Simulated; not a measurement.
# Cd2In2S4, CAM-B3LYP: a self-consistent calculation at fixed positions

Program: an electronic-structure code (development build), plane waves with its own PAW datasets. The cell is a known structure type with other elements put in, then strained and with its atoms displaced. It was generated, and needn't be a real material.

## Input

Lengths are in Å, energies in eV and positions fractional. Keys for the starting density, mixing and convergence are left out.

```yaml
crystal:
  lattice:
    - [-0.036165, 5.73406, -0.043851]
    - [5.761047, -0.036165, 0.010488]
    - [2.851928, 2.892901, -5.835938]
  atoms:
    - { symbol: Cd, position: [0.993929, 0.025973, 0.988344] }
    - { symbol: Cd, position: [0.762704, 0.239873, 0.563544] }
    - { symbol: In, position: [0.487293, 0.49551, 0.997686] }
    - { symbol: In, position: [0.273942, 0.760559, 0.505749] }
    - { symbol: S, position: [0.330119, 0.29769, 0.798801] }
    - { symbol: S, position: [0.721001, 0.13813, 0.206864] }
    - { symbol: S, position: [0.885714, 0.901459, 0.756638] }
    - { symbol: S, position: [0.100613, 0.610174, 0.261403] }
kpoints:
  mp_grid: { grid: [2, 2, 2], shift: [0, 0, 0] }
magnetization:
  spin_polarized: false
scf:
  occupations: { method: fermi_dirac }
hamiltonian:
  pseudopotentials: { kind: paw }
  xc: cam_b3lyp
basis:
  ecutwfc: 420
```

## Result

The hybrid ran on the mesh above. Its free energy and density were then corrected to a 4×4×3 mesh, by adding the change that a BLYP run showed between the two meshes.

- Free energy: -31410.8951 eV per cell, -3926.3619 eV per atom (its zero depends on the PAW datasets)
- Valence electrons: 90
- k-points at the start of the run: 8
- Spin: not polarised

Electrons near each atom are the smooth valence density's integral over a sphere (radii in Å: Cd 1.40, In 1.40, S 1.32). The spheres may overlap, only waves up to 11 Å⁻¹ are summed, and the values aren't ionic charges.

| Atom | Electrons |
|---|---|
| Cd 1 | 19.71 |
| Cd 2 | 18.99 |
| In 3 | 11.28 |
| In 4 | 11.48 |
| S 5 | 5.84 |
| S 6 | 5.74 |
| S 7 | 5.64 |
| S 8 | 5.42 |

Long-wave Fourier components of the smooth valence density, as its integral over the cell times exp(-iG·r), in electrons:

| h k l | d, Å | Re | Im |
|---|---|---|---|
| 0 0 1 | 5.819 | 3.90 | 8.55 |
| 1 0 1 | 5.174 | 2.34 | -5.18 |
| 0 1 0 | 5.170 | 10.2 | -12.0 |
| 0 1 1 | 5.156 | 13.1 | 4.45 |
| 1 0 0 | 5.112 | 10.6 | 7.31 |
| 1 -1 0 | 4.089 | -0.07 | 8.09 |
| 1 1 1 | 4.038 | 1.42 | 7.45 |
| 1 -1 1 | 3.367 | 44.8 | 8.33 |
| 1 1 2 | 3.331 | 39.5 | -24.0 |
| 1 -1 -1 | 3.325 | 43.2 | -6.40 |
| 1 1 0 | 3.305 | 44.2 | 7.91 |
| 1 0 2 | 3.236 | 15.2 | 2.17 |
| 0 1 -1 | 3.223 | -0.91 | -2.57 |
| 0 1 2 | 3.212 | -3.18 | -4.10 |

This state isn't known to be the ground state.
